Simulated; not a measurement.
# Li3PrBi2, r2SCAN: a self-consistent calculation at fixed positions

Program: an electronic-structure code (development build), plane waves with its own PAW datasets. The cell is strained, with displaced atoms. It was generated, and needn't be a real material.

## Input

Lengths are in Å, energies in eV and positions fractional. Keys for the starting density, mixing and convergence are left out.

```yaml
crystal:
  lattice:
    - [2.276827, 4.041604, -0.035063]
    - [-2.15938, 3.973797, -0.012324]
    - [-0.036224, -0.043584, 7.567804]
  atoms:
    - { symbol: Li, position: [0.306715, 0.320715, 0.610306] }
    - { symbol: Li, position: [0.672273, 0.684427, 0.370503] }
    - { symbol: Li, position: [0.102123, 0.888834, 0.46623] }
    - { symbol: Pr, position: [0.973911, 0.988721, 0.012241] }
    - { symbol: Bi, position: [0.371087, 0.35327, 0.255882] }
    - { symbol: Bi, position: [0.573939, 0.749252, 0.72194] }
kpoints:
  mp_grid: { grid: [5, 5, 3], shift: [0.5, 0.5, 0.5] }
magnetization:
  spin_polarized: false
scf:
  occupations: { method: cold, width: 0.0252 }
hamiltonian:
  pseudopotentials: { kind: paw }
  xc: r2scan
basis:
  ecutwfc: 500
```

## Result

- Free energy: -32388.2085 eV per cell, -5398.0347 eV per atom (its zero depends on the PAW datasets)
- Energy extrapolated to zero smearing: -32388.2090 eV per cell
- Valence electrons: 52
- k-points at the start of the run: 38
- Spin: not polarised

Electrons near each atom are the smooth valence density's integral over a sphere (radii in Å: Li 1.40, Pr 1.40, Bi 1.40). The spheres may overlap, only waves up to 11 Å⁻¹ are summed, and the values aren't ionic charges.

| Atom | Electrons |
|---|---|
| Li 1 | 3.01 |
| Li 2 | 2.92 |
| Li 3 | 2.80 |
| Pr 4 | 10.37 |
| Bi 5 | 13.18 |
| Bi 6 | 13.10 |

Long-wave Fourier components of the smooth valence density, as its integral over the cell times exp(-iG·r), in electrons:

| h k l | d, Å | Re | Im |
|---|---|---|---|
| 0 0 1 | 7.567 | 1.65 | -1.80 |
| 1 1 0 | 4.006 | 0.56 | 2.74 |
| 1 0 0 | 3.930 | -8.76 | -2.97 |
| 0 1 0 | 3.832 | 1.15 | 3.97 |
| 0 0 2 | 3.784 | -9.82 | -2.96 |
| 1 1 -1 | 3.558 | -8.20 | 6.16 |
| 1 1 1 | 3.524 | 23.0 | -0.94 |
| 1 0 -1 | 3.508 | 16.5 | 4.44 |
| 1 0 1 | 3.468 | -0.50 | -0.36 |
| 0 1 1 | 3.422 | -6.85 | 2.67 |
| 0 1 -1 | 3.415 | 19.8 | -6.65 |
| 1 1 -2 | 2.767 | 10.3 | -0.59 |
| 1 0 -2 | 2.745 | 17.9 | 0.15 |
| 1 1 2 | 2.735 | 10.2 | 1.52 |

This state isn't known to be the ground state.
